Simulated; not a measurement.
# AlPr, PBE: a self-consistent calculation at fixed positions

Program: an electronic-structure code (development build), plane waves with its own PAW datasets. The cell is a known structure type with other elements put in, then strained and with its atoms displaced. It was generated, and needn't be a real material.

## Input

Lengths are in Å, energies in eV and positions fractional. Keys for the starting density, mixing and convergence are left out.

```yaml
crystal:
  lattice:
    - [3.431473, -0.016156, -0.035288]
    - [-0.016156, 3.469129, -0.021524]
    - [-0.035288, -0.021524, 3.434088]
  atoms:
    - { symbol: Al, position: [0.531978, 0.480191, 0.529867] }
    - { symbol: Pr, position: [0.990927, 0.046188, 0.030716] }
kpoints:
  mp_grid: { grid: [5, 5, 5], shift: [0.0, 0.0, 0.0] }
magnetization:
  spin_polarized: false
scf:
  occupations: { method: fermi_dirac }
  lower_state_search: "off"
hamiltonian:
  pseudopotentials: { kind: paw }
  xc: pbe
basis:
  ecutwfc: 420
```

## Result

- Free energy: -7471.7355 eV per cell, -3735.8678 eV per atom (its zero depends on the PAW datasets)
- Energy extrapolated to zero smearing: -7471.5588 eV per cell
- Valence electrons: 16
- k-points at the start of the run: 63
- Spin: not polarised

Electrons near each atom are the smooth valence density's integral over a sphere (radii in Å: Al 1.40, Pr 1.40). The spheres may overlap, only waves up to 11 Å⁻¹ are summed, and the values aren't ionic charges.

| Atom | Electrons |
|---|---|
| Al 1 | 2.29 |
| Pr 2 | 10.71 |

Long-wave Fourier components of the smooth valence density, as its integral over the cell times exp(-iG·r), in electrons:

| h k l | d, Å | Re | Im |
|---|---|---|---|
| 0 1 0 | 3.469 | 5.58 | -2.11 |
| 0 0 1 | 3.433 | 5.69 | -1.12 |
| 1 0 0 | 3.431 | 5.81 | 0.59 |
| 0 1 -1 | 2.456 | 4.00 | -0.34 |
| 1 0 -1 | 2.452 | 3.89 | 0.96 |
| 1 -1 0 | 2.451 | 3.76 | 1.29 |
| 1 1 0 | 2.428 | 3.82 | -0.89 |
| 0 1 1 | 2.425 | 3.46 | -1.78 |
| 1 0 1 | 2.402 | 3.76 | -0.53 |
| 1 1 -1 | 2.005 | 2.61 | -0.08 |
| 1 -1 -1 | 2.000 | 2.27 | 1.23 |
| 1 -1 1 | 1.989 | 2.53 | 0.28 |
| 1 1 1 | 1.961 | 2.26 | -0.99 |
| 0 2 0 | 1.734 | 1.03 | -0.83 |

This state isn't known to be the ground state.
